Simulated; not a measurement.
# CeZn2Mg, r2SCAN: a self-consistent calculation at fixed positions

Program: an electronic-structure code (development build), plane waves with its own PAW datasets. The cell matches entry 2214423 of the Crystallography Open Database, at 1.016 times its volume per atom.

## Input

Lengths are in Å, energies in eV and positions fractional. Keys for the starting density, mixing and convergence are left out.

```yaml
crystal:
  lattice:
    - [0.0, 3.536324, 3.536324]
    - [3.536324, 0.0, 3.536324]
    - [3.536324, 3.536324, 0.0]
  atoms:
    - { symbol: Ce, position: [0.0, 0.0, 0.0] }
    - { symbol: Zn, position: [0.25, 0.25, 0.25] }
    - { symbol: Zn, position: [0.75, 0.75, 0.75] }
    - { symbol: Mg, position: [0.5, 0.5, 0.5] }
kpoints:
  mp_grid: { grid: [5, 5, 5], shift: [0.0, 0.0, 0.0] }
magnetization:
  spin_polarized: false
scf:
  occupations: { method: fermi_dirac, width: 0.0753 }
  lower_state_search: standard
hamiltonian:
  pseudopotentials: { kind: paw }
  xc: r2scan
basis:
  ecutwfc: 500
```

## Result

- Free energy: -15168.5041 eV per cell, -3792.1260 eV per atom (its zero depends on the PAW datasets)
- Energy extrapolated to zero smearing: -15168.4553 eV per cell
- Valence electrons: 46
- k-points at the start of the run: 10
- Spin: not polarised

Electrons near each atom are the smooth valence density's integral over a sphere (radii in Å: Ce 1.40, Zn 1.40, Mg 1.40). The spheres may overlap, only waves up to 11 Å⁻¹ are summed, and the values aren't ionic charges.

| Atom | Electrons |
|---|---|
| Ce 1 | 9.37 |
| Zn 2 | 11.24 |
| Zn 3 | 11.24 |
| Mg 4 | 8.90 |

Long-wave Fourier components of the smooth valence density, as its integral over the cell times exp(-iG·r), in electrons:

| h k l | d, Å | Re | Im |
|---|---|---|---|
| 0 0 1 | 4.083 | -1.21 | 0.00 |
| 0 1 0 | 4.083 | -1.21 | 0.00 |
| 1 0 0 | 4.083 | -1.21 | 0.00 |
| 1 1 1 | 4.083 | -1.21 | 0.00 |
| 0 1 1 | 3.536 | -5.06 | 0.00 |
| 1 0 1 | 3.536 | -5.06 | 0.00 |
| 1 1 0 | 3.536 | -5.06 | 0.00 |
| 0 1 -1 | 2.501 | 24.6 | 0.00 |
| 1 0 -1 | 2.501 | 24.6 | 0.00 |
| 1 1 2 | 2.501 | 24.6 | 0.00 |
| 1 2 1 | 2.501 | 24.6 | 0.00 |
| 1 -1 0 | 2.501 | 24.6 | 0.00 |
| 2 1 1 | 2.501 | 24.6 | 0.00 |
| 0 1 2 | 2.132 | -3.98 | 0.00 |

This state isn't known to be the ground state.
